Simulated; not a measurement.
# CCe2, a composed functional: a self-consistent calculation at fixed positions

Program: an electronic-structure code (development build), plane waves with its own PAW datasets. The cell is a known structure type with other elements put in, at an estimated volume. It was generated, and needn't be a real material.

## Input

Lengths are in Å, energies in eV and positions fractional. Keys for the starting density, mixing and convergence are left out.

```yaml
crystal:
  lattice:
    - [1.919188, 3.324128, 0.0]
    - [-1.919188, 3.324128, 0.0]
    - [0.0, -2.216085, 6.340749]
  atoms:
    - { symbol: C, position: [0.0, 0.0, 0.0] }
    - { symbol: Ce, position: [0.25793, 0.25793, 0.77379] }
    - { symbol: Ce, position: [0.74207, 0.74207, 0.22621] }
kpoints:
  mp_grid: { grid: [6, 6, 3], shift: [0.0, 0.0, 0.0] }
magnetization:
  spin_polarized: false
scf:
  occupations: { method: methfessel_paxton, width: 0.0231 }
  lower_state_search: standard
hamiltonian:
  pseudopotentials: { kind: paw }
  xc: { exchange: r2scan, correlation: pbe }
basis:
  ecutwfc: 500
```

## Result

- Free energy: -13429.6451 eV per cell, -4476.5484 eV per atom (its zero depends on the PAW datasets)
- Energy extrapolated to zero smearing: -13429.6452 eV per cell
- Valence electrons: 28
- k-points at the start of the run: 34
- Spin: not polarised

Electrons near each atom are the smooth valence density's integral over a sphere (radii in Å: C 1.06, Ce 1.40). The spheres may overlap, only waves up to 11 Å⁻¹ are summed, and the values aren't ionic charges.

| Atom | Electrons |
|---|---|
| C 1 | 3.60 |
| Ce 2 | 9.27 |
| Ce 3 | 9.27 |

Long-wave Fourier components of the smooth valence density, as its integral over the cell times exp(-iG·r), in electrons:

| h k l | d, Å | Re | Im |
|---|---|---|---|
| 0 0 1 | 6.341 | 6.54 | 0.00 |
| 0 1 0 | 3.275 | 2.08 | 0.00 |
| 1 0 0 | 3.275 | 2.08 | 0.00 |
| 1 1 -1 | 3.275 | 2.08 | 0.00 |
| 0 0 2 | 3.170 | -6.68 | 0.00 |
| 0 1 -1 | 3.138 | -6.99 | 0.00 |
| 1 0 -1 | 3.138 | -6.99 | 0.00 |
| 1 1 0 | 3.138 | -6.98 | 0.00 |
| 0 1 1 | 2.724 | 9.63 | 0.00 |
| 1 0 1 | 2.724 | 9.63 | 0.00 |
| 1 1 -2 | 2.724 | 9.63 | 0.00 |
| 0 1 -2 | 2.503 | 0.23 | 0.00 |
| 1 0 -2 | 2.503 | 0.23 | 0.00 |
| 1 1 1 | 2.503 | 0.23 | 0.00 |

This state isn't known to be the ground state.
